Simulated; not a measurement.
# ReAs6Rb2, a composed functional: a self-consistent calculation at fixed positions

Program: an electronic-structure code (development build), plane waves with its own PAW datasets. The cell is a known structure type with other elements put in, at an estimated volume. It was generated, and needn't be a real material.

## Input

Lengths are in Å, energies in eV and positions fractional. Keys for the starting density, mixing and convergence are left out.

```yaml
crystal:
  lattice:
    - [3.352041, 5.805901, 0.0]
    - [-3.352041, 5.805901, 0.0]
    - [0.0, 0.0, 5.277817]
  atoms:
    - { symbol: Re, position: [0.0, 0.0, 0.0] }
    - { symbol: As, position: [0.3151, 0.8425, 0.2231] }
    - { symbol: As, position: [0.8424, 0.3151, 0.2231] }
    - { symbol: As, position: [0.8425, 0.8424, 0.2231] }
    - { symbol: As, position: [0.1576, 0.1575, 0.7769] }
    - { symbol: As, position: [0.1575, 0.6849, 0.7769] }
    - { symbol: As, position: [0.6849, 0.1576, 0.7769] }
    - { symbol: Rb, position: [0.3333, 0.3334, 0.2971] }
    - { symbol: Rb, position: [0.6667, 0.6666, 0.7029] }
kpoints:
  mp_grid: { grid: [3, 3, 4], shift: [0.0, 0.0, 0.0] }
magnetization:
  spin_polarized: false
scf:
  occupations: { method: fermi_dirac, width: 0.0238 }
  lower_state_search: "off"
hamiltonian:
  pseudopotentials: { kind: paw }
  xc:
    exchange: { pbe: { weight: 1.0, kappa: 0.877, mu: 0.2181 } }
    correlation: lda
basis:
  ecutwfc: 420
```

## Result

- Free energy: -46926.1449 eV per cell, -5214.0161 eV per atom (its zero depends on the PAW datasets)
- Energy extrapolated to zero smearing: -46926.1408 eV per cell
- Valence electrons: 123
- k-points at the start of the run: 14
- Spin: not polarised

Electrons near each atom are the smooth valence density's integral over a sphere (radii in Å: Re 1.40, As 1.40, Rb 1.40). The spheres may overlap, only waves up to 11 Å⁻¹ are summed, and the values aren't ionic charges.

| Atom | Electrons |
|---|---|
| Re 1 | 15.36 |
| As 2 | 14.29 |
| As 3 | 14.29 |
| As 4 | 14.29 |
| As 5 | 14.29 |
| As 6 | 14.29 |
| As 7 | 14.29 |
| Rb 8 | 7.56 |
| Rb 9 | 7.56 |

Long-wave Fourier components of the smooth valence density, as its integral over the cell times exp(-iG·r), in electrons:

| h k l | d, Å | Re | Im |
|---|---|---|---|
| 0 1 0 | 5.806 | 24.1 | 0.00 |
| 1 0 0 | 5.806 | 24.1 | 0.00 |
| 1 1 0 | 5.806 | 24.1 | 0.00 |
| 0 0 1 | 5.278 | 21.2 | 0.00 |
| 0 1 1 | 3.905 | 23.1 | 0.00 |
| 0 1 -1 | 3.905 | 6.46 | 0.00 |
| 1 0 1 | 3.905 | 23.0 | 0.00 |
| 1 0 -1 | 3.905 | 6.46 | 0.00 |
| 1 1 1 | 3.905 | 6.46 | 0.00 |
| 1 1 -1 | 3.905 | 23.0 | 0.00 |
| 1 -1 0 | 3.352 | -2.03 | -0.03 |
| 1 2 0 | 3.352 | -2.03 | -0.03 |
| 2 1 0 | 3.352 | -2.03 | 0.03 |
| 0 2 0 | 2.903 | -25.0 | 0.00 |

This state isn't known to be the ground state.
